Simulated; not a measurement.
# Y2In2O6, a composed functional: a self-consistent calculation at fixed positions

Program: an electronic-structure code (development build), plane waves with its own PAW datasets. The cell is a known structure type with other elements put in, at an estimated volume. It was generated, and needn't be a real material. It carries a charge of -2 e.

## Input

Lengths are in Å, energies in eV and positions fractional. Keys for the starting density, mixing and convergence are left out.

```yaml
crystal:
  lattice:
    - [1.922356, 3.329615, 0.0]
    - [-1.922356, 3.329615, 0.0]
    - [0.0, 0.0, 10.990864]
  atoms:
    - { symbol: "Y", position: [0.0, 0.0, 0.0] }
    - { symbol: "Y", position: [0.0, 0.0, 0.5] }
    - { symbol: In, position: [0.3333, 0.3334, 0.25] }
    - { symbol: In, position: [0.6666, 0.6667, 0.75] }
    - { symbol: O, position: [0.0, 0.0, 0.25] }
    - { symbol: O, position: [0.0, 0.0, 0.75] }
    - { symbol: O, position: [0.3333, 0.3334, 0.077] }
    - { symbol: O, position: [0.6666, 0.6667, 0.577] }
    - { symbol: O, position: [0.3333, 0.3334, 0.423] }
    - { symbol: O, position: [0.6667, 0.6667, 0.923] }
kpoints:
  mp_grid: { grid: [5, 5, 2], shift: [0.0, 0.0, 0.0] }
magnetization:
  spin_polarized: false
scf:
  occupations: { method: fermi_dirac, width: 0.0206 }
  lower_state_search: "off"
hamiltonian:
  pseudopotentials: { kind: paw }
  xc: { exchange: r2scan, correlation: pbe }
total_charge: -2
basis:
  ecutwfc: 500
```

## Result

- Free energy: -22339.4900 eV per cell, -2233.9490 eV per atom (its zero depends on the PAW datasets)
- Energy extrapolated to zero smearing: -22339.4876 eV per cell
- Valence electrons: 86
- k-points at the start of the run: 26
- Spin: not polarised

Electrons near each atom are the smooth valence density's integral over a sphere (radii in Å: Y 1.40, In 1.40, O 0.95). The spheres may overlap, only waves up to 11 Å⁻¹ are summed, and the values aren't ionic charges.

| Atom | Electrons |
|---|---|
| Y 1 | 8.92 |
| Y 2 | 8.92 |
| In 3 | 12.21 |
| In 4 | 12.21 |
| O 5 | 5.75 |
| O 6 | 5.75 |
| O 7 | 5.89 |
| O 8 | 5.89 |
| O 9 | 5.89 |
| O 10 | 5.89 |

Long-wave Fourier components of the smooth valence density, as the integral over the cell of the density times exp(-iG·r), in electrons:

| h k l | d, Å | Re | Im |
|---|---|---|---|
| 0 0 2 | 5.495 | -3.17 | 0.00 |
| 0 1 0 | 3.330 | 3.34 | 0.01 |
| 1 0 0 | 3.330 | 3.35 | 0.00 |
| 1 1 0 | 3.330 | 3.35 | 0.00 |
| 0 1 1 | 3.187 | -21.3 | 0.01 |
| 0 1 -1 | 3.187 | 21.3 | -0.01 |
| 1 0 1 | 3.187 | -21.3 | 0.00 |
| 1 0 -1 | 3.187 | 21.3 | 0.01 |
| 1 1 1 | 3.187 | 21.3 | 0.00 |
| 1 1 -1 | 3.187 | -21.3 | 0.00 |
| 0 1 2 | 2.848 | 3.25 | 0.00 |
| 0 1 -2 | 2.848 | 3.25 | 0.00 |
| 1 0 2 | 2.848 | 3.25 | 0.00 |
| 1 0 -2 | 2.848 | 3.25 | 0.00 |

This state isn't known to be the ground state.
